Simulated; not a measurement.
# BNi2, a composed functional: a self-consistent calculation at fixed positions

Program: an electronic-structure code (development build), plane waves with its own PAW datasets. The system is an isolated atom, molecule or cluster in a periodic box.

## Input

Lengths are in Å, energies in eV and positions fractional. Keys for the starting density, mixing and convergence are left out.

```yaml
crystal:
  lattice:
    - [10.559563, 0.0, 0.0]
    - [0.0, 10.559563, 0.0]
    - [0.0, 0.0, 10.559563]
  atoms:
    - { symbol: B, position: [0.5, 0.5, 0.5] }
    - { symbol: Ni, position: [0.500021412, 0.376387316, 0.361193186], spin: 2 }
    - { symbol: Ni, position: [0.607083911, 0.561824886, 0.361193186], spin: 2 }
kpoints:
  mp_grid: { grid: [1, 1, 1], shift: [0.0, 0.0, 0.0] }
magnetization:
  spin_polarized: true
scf:
  occupations: { method: fermi_dirac }
hamiltonian:
  pseudopotentials: { kind: paw }
  xc: { exchange: r2scan, correlation: pbesol }
basis:
  ecutwfc: 500
```

## Result

- Free energy: -11847.1446 eV per cell, -3949.0482 eV per atom (its zero depends on the PAW datasets)
- Energy extrapolated to zero smearing: -11847.1387 eV per cell
- Valence electrons: 39
- k-points at the start of the run: 1
- Spin: collinear
- Total spin moment of the cell: about 3.0 μB

Electrons near each atom are the smooth valence density's integral over a sphere (radii in Å: B 1.15, Ni 1.38). The spheres may overlap, only waves up to 11 Å⁻¹ are summed, and the values aren't ionic charges. The spin moments are the program's own, from other spheres that don't overlap.

| Atom | Electrons | Spin moment, μB |
|---|---|---|
| B 1 | 2.39 | 0.16 |
| Ni 2 | 17.32 | 0.93 |
| Ni 3 | 17.32 | 0.93 |

Long-wave Fourier components of the smooth valence density, as its integral over the cell times exp(-iG·r), in electrons:

| h k l | d, Å | Re | Im |
|---|---|---|---|
| 0 0 1 | 10.560 | -25.4 | -26.6 |
| 0 1 0 | 10.560 | -31.6 | -5.63 |
| 1 0 0 | 10.560 | -34.0 | 10.8 |
| 0 1 1 | 7.467 | 16.5 | 24.9 |
| 0 1 -1 | 7.467 | 24.9 | -17.8 |
| 1 0 1 | 7.467 | 30.3 | 16.3 |
| 1 0 -1 | 7.467 | 14.2 | -30.0 |
| 1 1 0 | 7.467 | 23.3 | -2.96 |
| 1 -1 0 | 7.467 | 31.2 | -16.6 |
| 1 1 1 | 6.097 | -17.6 | -13.6 |
| 1 1 -1 | 6.097 | -13.2 | 17.3 |
| 1 -1 1 | 6.097 | -32.8 | -10.7 |
| 1 -1 -1 | 6.097 | -8.04 | 31.7 |
| 0 0 2 | 5.280 | -3.07 | 31.9 |

This state isn't known to be the ground state.
